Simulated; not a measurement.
# In4Ni4O12, PBE +U: a self-consistent calculation at fixed positions

Program: an electronic-structure code (development build), plane waves with its own PAW datasets. The cell is a known structure type with other elements put in, at an estimated volume. It was generated, and needn't be a real material.

## Input

Lengths are in Å, energies in eV and positions fractional. Keys for the starting density, mixing and convergence are left out.

```yaml
crystal:
  lattice:
    - [2.68482396, 4.65026103, 0.0]
    - [8.05447386, -4.65026103, 0.0]
    - [-2.68482495, 1.55008668, 4.45435062]
  atoms:
    - { symbol: In, position: [0.0, 0.0, 0.0] }
    - { symbol: In, position: [0.5, 0.5, 0.0] }
    - { symbol: In, position: [0.0, 0.5, 0.5] }
    - { symbol: In, position: [0.5, 0.0, 0.5] }
    - { symbol: Ni, position: [0.0, 0.22288, 0.66864] }
    - { symbol: Ni, position: [0.5, 0.72288, 0.66864] }
    - { symbol: Ni, position: [0.0, 0.72288, 0.16864] }
    - { symbol: Ni, position: [0.5, 0.22288, 0.16864] }
    - { symbol: O, position: [0.2336, 0.17204, 0.86632] }
    - { symbol: O, position: [0.7336, 0.67204, 0.86632] }
    - { symbol: O, position: [0.2081, 0.73034, 0.86632] }
    - { symbol: O, position: [0.7081, 0.23034, 0.86632] }
    - { symbol: O, position: [0.0583, 0.46394, 0.86632] }
    - { symbol: O, position: [0.5583, 0.96394, 0.86632] }
    - { symbol: O, position: [0.2664, 0.17204, 0.36632] }
    - { symbol: O, position: [0.7664, 0.67204, 0.36632] }
    - { symbol: O, position: [0.2919, 0.73034, 0.36632] }
    - { symbol: O, position: [0.7919, 0.23034, 0.36632] }
    - { symbol: O, position: [0.4417, 0.46394, 0.36632] }
    - { symbol: O, position: [0.9417, 0.96394, 0.36632] }
kpoints:
  mp_grid: { grid: [4, 3, 4], shift: [0.0, 0.0, 0.5] }
magnetization:
  spin_polarized: true
scf:
  occupations: { method: fermi_dirac, width: 0.1136 }
hamiltonian:
  pseudopotentials: { kind: paw }
  xc: pbe
  hubbard:
    projectors: all-electron-ortho-atomic
    sites: [{ species: Ni, l: d, u_eff: 4.45 }]
basis:
  ecutwfc: 420
```

## Result

- Free energy: -52540.2758 eV per cell, -2627.0138 eV per atom (its zero depends on the PAW datasets)
- Energy extrapolated to zero smearing: -52540.2091 eV per cell
- Valence electrons: 196
- k-points at the start of the run: 24 (the crystal's symmetry wasn't imposed)
- Spin: collinear
- Total spin moment of the cell: about -4.0 μB

Electrons near each atom are the smooth valence density's integral over a sphere (radii in Å: In 1.40, Ni 1.38, O 0.95). The spheres may overlap, only waves up to 11 Å⁻¹ are summed, and the values aren't ionic charges. The spin moments are the program's own, from other spheres that don't overlap.

| Atom | Electrons | Spin moment, μB |
|---|---|---|
| In 1 | 11.33 | 0.00 |
| In 2 | 11.33 | 0.00 |
| In 3 | 11.33 | 0.00 |
| In 4 | 11.33 | 0.00 |
| Ni 5 | 18.48 | -1.14 |
| Ni 6 | 18.48 | -1.14 |
| Ni 7 | 18.48 | -1.14 |
| Ni 8 | 18.48 | -1.14 |
| O 9 | 5.64 | 0.07 |
| O 10 | 5.64 | 0.07 |
| O 11 | 5.64 | 0.07 |
| O 12 | 5.64 | 0.07 |
| O 13 | 5.64 | 0.07 |
| O 14 | 5.64 | 0.07 |
| O 15 | 5.64 | 0.07 |
| O 16 | 5.64 | 0.07 |
| O 17 | 5.64 | 0.07 |
| O 18 | 5.64 | 0.07 |
| O 19 | 5.64 | 0.07 |
| O 20 | 5.64 | 0.07 |

Long-wave Fourier components of the smooth valence density, as the integral over the cell of the density times exp(-iG·r), in electrons:

| h k l | d, Å | Re | Im |
|---|---|---|---|
| 1 -1 1 | 3.817 | -32.7 | -32.6 |
| 0 2 0 | 3.817 | -32.7 | -32.6 |
| 1 1 -1 | 3.817 | -32.7 | 32.6 |
| 1 -1 -1 | 2.713 | 57.7 | -20.4 |
| 0 2 -2 | 2.713 | 57.7 | -20.4 |
| 1 1 1 | 2.713 | 57.7 | 20.4 |
| 1 -3 1 | 2.685 | 59.6 | 0.00 |
| 2 0 0 | 2.685 | 59.6 | 0.00 |
| 1 3 -1 | 2.685 | 59.6 | 0.00 |
| 1 -3 0 | 2.299 | 14.7 | 13.1 |
| 1 -3 2 | 2.299 | -14.7 | 13.1 |
| 2 0 -1 | 2.299 | -14.7 | -13.1 |
| 2 0 1 | 2.299 | 14.7 | -13.1 |
| 1 3 -2 | 2.299 | 14.7 | 13.1 |

This state isn't known to be the ground state.
